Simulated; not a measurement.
# Ge2S2Zr2, a composed functional: a self-consistent calculation at fixed positions

Program: an electronic-structure code (development build), plane waves with its own PAW datasets. The cell is a known structure type with other elements put in, at an estimated volume. It was generated, and needn't be a real material.

## Input

Lengths are in Å, energies in eV and positions fractional. Keys for the starting density, mixing and convergence are left out.

```yaml
crystal:
  lattice:
    - [3.598734, 0.0, 0.0]
    - [0.0, 3.598734, 0.0]
    - [0.0, 0.0, 8.004531]
  atoms:
    - { symbol: Ge, position: [0.0, 0.0, 0.0] }
    - { symbol: Ge, position: [0.5, 0.5, 0.0] }
    - { symbol: S, position: [0.0, 0.5, 0.628] }
    - { symbol: S, position: [0.5, 0.0, 0.372] }
    - { symbol: Zr, position: [0.0, 0.5, 0.249] }
    - { symbol: Zr, position: [0.5, 0.0, 0.751] }
kpoints:
  mp_grid: { grid: [3, 3, 2], shift: [0, 0, 0] }
magnetization:
  spin_polarized: false
scf:
  occupations: { method: gaussian, width: 0.0134 }
hamiltonian:
  pseudopotentials: { kind: paw }
  xc: { preset: r2scan0, exx: 0.22 }
basis:
  ecutwfc: 500
```

## Result

The hybrid ran on the mesh above. Its free energy and density were then corrected to a 5×5×3 mesh, by adding the change that an r2SCAN run showed between the two meshes.

- Free energy: -18811.4571 eV per cell, -3135.2429 eV per atom (its zero depends on the PAW datasets)
- Valence electrons: 64
- k-points at the start of the run: 6
- Spin: not polarised

Electrons near each atom are the smooth valence density's integral over a sphere (radii in Å: Ge 1.40, S 1.32, Zr 1.40). The spheres may overlap, only waves up to 11 Å⁻¹ are summed, and the values aren't ionic charges.

| Atom | Electrons |
|---|---|
| Ge 1 | 13.55 |
| Ge 2 | 13.55 |
| S 3 | 5.42 |
| S 4 | 5.42 |
| Zr 5 | 10.04 |
| Zr 6 | 10.04 |

Long-wave Fourier components of the smooth valence density, as its integral over the cell times exp(-iG·r), in electrons:

| h k l | d, Å | Re | Im |
|---|---|---|---|
| 0 0 1 | 8.005 | 19.0 | 0.00 |
| 0 0 2 | 4.002 | 6.57 | 0.00 |
| 0 1 1 | 3.282 | 0.00 | 8.52 |
| 0 1 -1 | 3.282 | 0.00 | -8.52 |
| 1 0 1 | 3.282 | 0.00 | -8.52 |
| 1 0 -1 | 3.282 | 0.00 | 8.52 |
| 0 1 2 | 2.676 | 0.00 | 4.52 |
| 0 1 -2 | 2.676 | 0.00 | -4.52 |
| 1 0 2 | 2.676 | 0.00 | -4.52 |
| 1 0 -2 | 2.676 | 0.00 | 4.52 |
| 0 0 3 | 2.668 | 20.6 | 0.00 |
| 1 1 0 | 2.545 | 4.39 | 0.00 |
| 1 -1 0 | 2.545 | 4.39 | 0.00 |
| 1 1 1 | 2.425 | 19.2 | 0.00 |

This state isn't known to be the ground state.
